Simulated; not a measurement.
# Zr4N4SSe, r2SCAN: a self-consistent calculation at fixed positions

Program: an electronic-structure code (development build), plane waves with its own PAW datasets. The cell is a crystal's, with a point defect. It was generated, and needn't be a real material.

## Input

Lengths are in Å, energies in eV and positions fractional. Keys for the starting density, mixing and convergence are left out.

```yaml
crystal:
  lattice:
    - [3.668021, 0.005602, -0.009564]
    - [-1.829159, 3.180969, 0.005722]
    - [-0.033948, 0.003855, 12.978513]
  atoms:
    - { symbol: Zr, position: [0.378919, 0.700472, 0.884147] }
    - { symbol: Zr, position: [0.697848, 0.346154, 0.39655] }
    - { symbol: Zr, position: [0.345589, 0.690024, 0.607119] }
    - { symbol: Zr, position: [0.649043, 0.345519, 0.094075] }
    - { symbol: "N", position: [0.32387, 0.646048, 0.096166] }
    - { symbol: "N", position: [0.646215, 0.31449, 0.578138] }
    - { symbol: "N", position: [0.318408, 0.649058, 0.423812] }
    - { symbol: "N", position: [0.655689, 0.332681, 0.908262] }
    - { symbol: S, position: [0.974486, 0.956262, 0.252821] }
    - { symbol: Se, position: [0.986373, 0.990599, 0.768327] }
kpoints:
  mp_grid: { grid: [6, 6, 2], shift: [0.5, 0.5, 0.0] }
magnetization:
  spin_polarized: false
scf:
  occupations: { method: fermi_dirac }
  lower_state_search: "off"
hamiltonian:
  pseudopotentials: { kind: paw }
  xc: r2scan
basis:
  ecutwfc: 500
```

## Result

- Free energy: -24719.3148 eV per cell, -2471.9315 eV per atom (its zero depends on the PAW datasets)
- Energy extrapolated to zero smearing: -24719.3130 eV per cell
- Valence electrons: 90
- k-points at the start of the run: 36
- Spin: not polarised

Electrons near each atom are the smooth valence density's integral over a sphere (radii in Å: Zr 1.40, N 1.02, S 1.32, Se 1.40). The spheres may overlap, only waves up to 11 Å⁻¹ are summed, and the values aren't ionic charges.

| Atom | Electrons |
|---|---|
| Zr 1 | 10.43 |
| Zr 2 | 10.15 |
| Zr 3 | 10.14 |
| Zr 4 | 10.20 |
| N 5 | 4.98 |
| N 6 | 5.01 |
| N 7 | 5.01 |
| N 8 | 5.04 |
| S 9 | 5.41 |
| Se 10 | 15.47 |

Long-wave Fourier components of the smooth valence density, as its integral over the cell times exp(-iG·r), in electrons:

| h k l | d, Å | Re | Im |
|---|---|---|---|
| 0 0 1 | 12.978 | 1.14 | 11.1 |
| 0 0 2 | 6.489 | -0.73 | 3.96 |
| 0 0 3 | 4.326 | -6.76 | -9.65 |
| 0 0 4 | 3.245 | -16.6 | -7.52 |
| 0 1 0 | 3.184 | -4.96 | 2.26 |
| 1 0 0 | 3.183 | -7.19 | 2.18 |
| 1 -1 0 | 3.174 | -4.67 | -0.04 |
| 1 0 -1 | 3.094 | -5.83 | -5.21 |
| 0 1 1 | 3.092 | -5.44 | 10.2 |
| 0 1 -1 | 3.092 | 8.08 | -10.4 |
| 1 0 1 | 3.088 | 4.60 | 6.45 |
| 1 -1 -1 | 3.087 | 10.6 | -8.42 |
| 1 -1 1 | 3.080 | -3.27 | 6.99 |
| 1 0 -2 | 2.862 | -16.6 | -3.02 |

This state isn't known to be the ground state.
